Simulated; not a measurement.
# Cl8Ag2Au2, a composed functional: a self-consistent calculation at fixed positions

Program: an electronic-structure code (development build), plane waves with its own PAW datasets. The cell is disordered. It was generated, and needn't be a real material.

## Input

Lengths are in Å, energies in eV and positions fractional. Keys for the starting density, mixing and convergence are left out.

```yaml
crystal:
  lattice:
    - [5.769513, -0.27144, 0.709938]
    - [-0.708757, 6.941576, -0.058154]
    - [-1.465378, -0.304867, 7.740694]
  atoms:
    - { symbol: Cl, position: [0.151, 0.200685, 0.810773] }
    - { symbol: Cl, position: [0.951946, 0.58417, 0.192434] }
    - { symbol: Cl, position: [0.398867, 0.499315, 0.270456] }
    - { symbol: Cl, position: [0.344125, 0.138908, 0.129044] }
    - { symbol: Cl, position: [0.937413, 0.891044, 0.535977] }
    - { symbol: Cl, position: [0.540679, 0.882491, 0.318039] }
    - { symbol: Cl, position: [0.083916, 0.829857, 0.942135] }
    - { symbol: Cl, position: [0.595182, 0.706996, 0.008575] }
    - { symbol: Ag, position: [0.44625, 0.864297, 0.680137] }
    - { symbol: Ag, position: [0.843903, 0.150007, 0.105608] }
    - { symbol: Au, position: [0.546853, 0.325223, 0.599531] }
    - { symbol: Au, position: [0.063426, 0.486151, 0.546734] }
kpoints:
  mp_grid: { grid: [3, 3, 3], shift: [0.5, 0.0, 0.5] }
magnetization:
  spin_polarized: false
scf:
  occupations: { method: gaussian, width: 0.0334 }
  lower_state_search: "off"
hamiltonian:
  pseudopotentials: { kind: paw }
  xc: { exchange: r2scan, correlation: pbesol }
total_charge: -1
basis:
  ecutwfc: 500
```

## Result

- Free energy: -50262.0697 eV per cell, -4188.5058 eV per atom (its zero depends on the PAW datasets)
- Energy extrapolated to zero smearing: -50262.0666 eV per cell
- Valence electrons: 133
- k-points at the start of the run: 14
- Spin: not polarised

Electrons near each atom are the smooth valence density's integral over a sphere (radii in Å: Cl 1.28, Ag 1.40, Au 1.40). The spheres may overlap, only waves up to 11 Å⁻¹ are summed, and the values aren't ionic charges.

| Atom | Electrons |
|---|---|
| Cl 1 | 6.10 |
| Cl 2 | 6.08 |
| Cl 3 | 6.05 |
| Cl 4 | 6.09 |
| Cl 5 | 6.13 |
| Cl 6 | 6.10 |
| Cl 7 | 6.10 |
| Cl 8 | 6.12 |
| Ag 9 | 17.72 |
| Ag 10 | 17.72 |
| Au 11 | 17.55 |
| Au 12 | 17.51 |

Long-wave Fourier components of the smooth valence density, as its integral over the cell times exp(-iG·r), in electrons:

| h k l | d, Å | Re | Im |
|---|---|---|---|
| 0 0 1 | 7.863 | -13.0 | 7.12 |
| 0 1 0 | 6.896 | 1.73 | -5.70 |
| 1 0 0 | 5.742 | -5.91 | -0.45 |
| 0 1 -1 | 5.284 | 26.1 | -3.90 |
| 0 1 1 | 5.091 | 16.1 | 0.47 |
| 1 0 -1 | 4.794 | -2.78 | 20.2 |
| 1 -1 0 | 4.780 | -16.7 | 11.4 |
| 1 0 1 | 4.495 | 22.9 | -2.43 |
| 1 -1 -1 | 4.140 | 3.81 | 12.2 |
| 1 1 0 | 4.119 | -2.22 | 1.02 |
| 1 -1 1 | 4.031 | 21.4 | 2.15 |
| 0 0 2 | 3.932 | 8.12 | -46.0 |
| 1 1 -1 | 3.760 | 5.87 | -7.66 |
| 1 1 1 | 3.547 | 21.6 | -17.2 |

This state isn't known to be the ground state.
